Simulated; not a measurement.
# Rh3Pa, r2SCAN with spin-orbit coupling: a self-consistent calculation at fixed positions

Program: an electronic-structure code (development build), plane waves with its own PAW datasets. The cell matches entry 1523566 of the Crystallography Open Database, at 1.046 times its volume per atom.

## Input

Lengths are in Å, energies in eV and positions fractional. Keys for the starting density, mixing and convergence are left out.

```yaml
crystal:
  lattice:
    - [4.097346, 0.0, 0.0]
    - [0.0, 4.097346, 0.0]
    - [0.0, 0.0, 4.097346]
  atoms:
    - { symbol: Rh, position: [0.0, 0.5, 0.5], spin: 1, spin_axis: [0.0, 0.0, 1.0] }
    - { symbol: Rh, position: [0.5, 0.0, 0.5], spin: 1, spin_axis: [0.0, 0.0, 1.0] }
    - { symbol: Rh, position: [0.5, 0.5, 0.0], spin: 1, spin_axis: [0.0, 0.0, 1.0] }
    - { symbol: Pa, position: [0.0, 0.0, 0.0] }
kpoints:
  mp_grid: { grid: [5, 5, 5], shift: [0.5, 0.5, 0.5] }
magnetization:
  noncollinear: true
  spin_orbit: true
scf:
  occupations: { method: fermi_dirac, width: 0.0125 }
hamiltonian:
  pseudopotentials: { kind: paw_fr }
  xc: r2scan
basis:
  ecutwfc: 500
```

## Result

- Free energy: -32856.0230 eV per cell, -8214.0058 eV per atom (its zero depends on the PAW datasets)
- Energy extrapolated to zero smearing: -32856.0207 eV per cell
- Valence electrons: 64
- k-points at the start of the run: 18
- Spin: spinor wavefunctions
- Total spin moment of the cell: about (0.0, 0.0, 0.1) μB

Electrons near each atom are the smooth valence density's integral over a sphere (radii in Å: Rh 1.40, Pa 1.40). The spheres may overlap, only waves up to 11 Å⁻¹ are summed, and the values aren't ionic charges. The spin moments are the program's own, under a smooth weight round each atom that overlaps its neighbours', so an atom can show some of a neighbour's spin and they needn't add up to the total.

| Atom | Electrons | Spin moment (x, y, z), μB |
|---|---|---|
| Rh 1 | 16.36 | 0.00, 0.00, 0.03 |
| Rh 2 | 16.36 | 0.00, 0.00, 0.03 |
| Rh 3 | 16.36 | 0.00, 0.00, 0.03 |
| Pa 4 | 9.79 | 0.00, 0.00, -0.01 |

Long-wave Fourier components of the smooth valence density, as its integral over the cell times exp(-iG·r), in electrons:

| h k l | d, Å | Re | Im |
|---|---|---|---|
| 0 0 1 | 4.097 | -5.91 | 0.00 |
| 0 1 0 | 4.097 | -5.91 | 0.00 |
| 1 0 0 | 4.097 | -5.91 | 0.00 |
| 0 1 1 | 2.897 | -6.08 | 0.00 |
| 0 1 -1 | 2.897 | -6.08 | 0.00 |
| 1 0 1 | 2.897 | -6.08 | 0.00 |
| 1 0 -1 | 2.897 | -6.08 | 0.00 |
| 1 1 0 | 2.897 | -6.08 | 0.00 |
| 1 -1 0 | 2.897 | -6.08 | 0.00 |
| 1 1 1 | 2.366 | 27.9 | 0.00 |
| 1 1 -1 | 2.366 | 27.9 | 0.00 |
| 1 -1 1 | 2.366 | 27.9 | 0.00 |
| 1 -1 -1 | 2.366 | 27.9 | 0.00 |
| 0 0 2 | 2.049 | 22.4 | 0.00 |

This state isn't known to be the ground state.
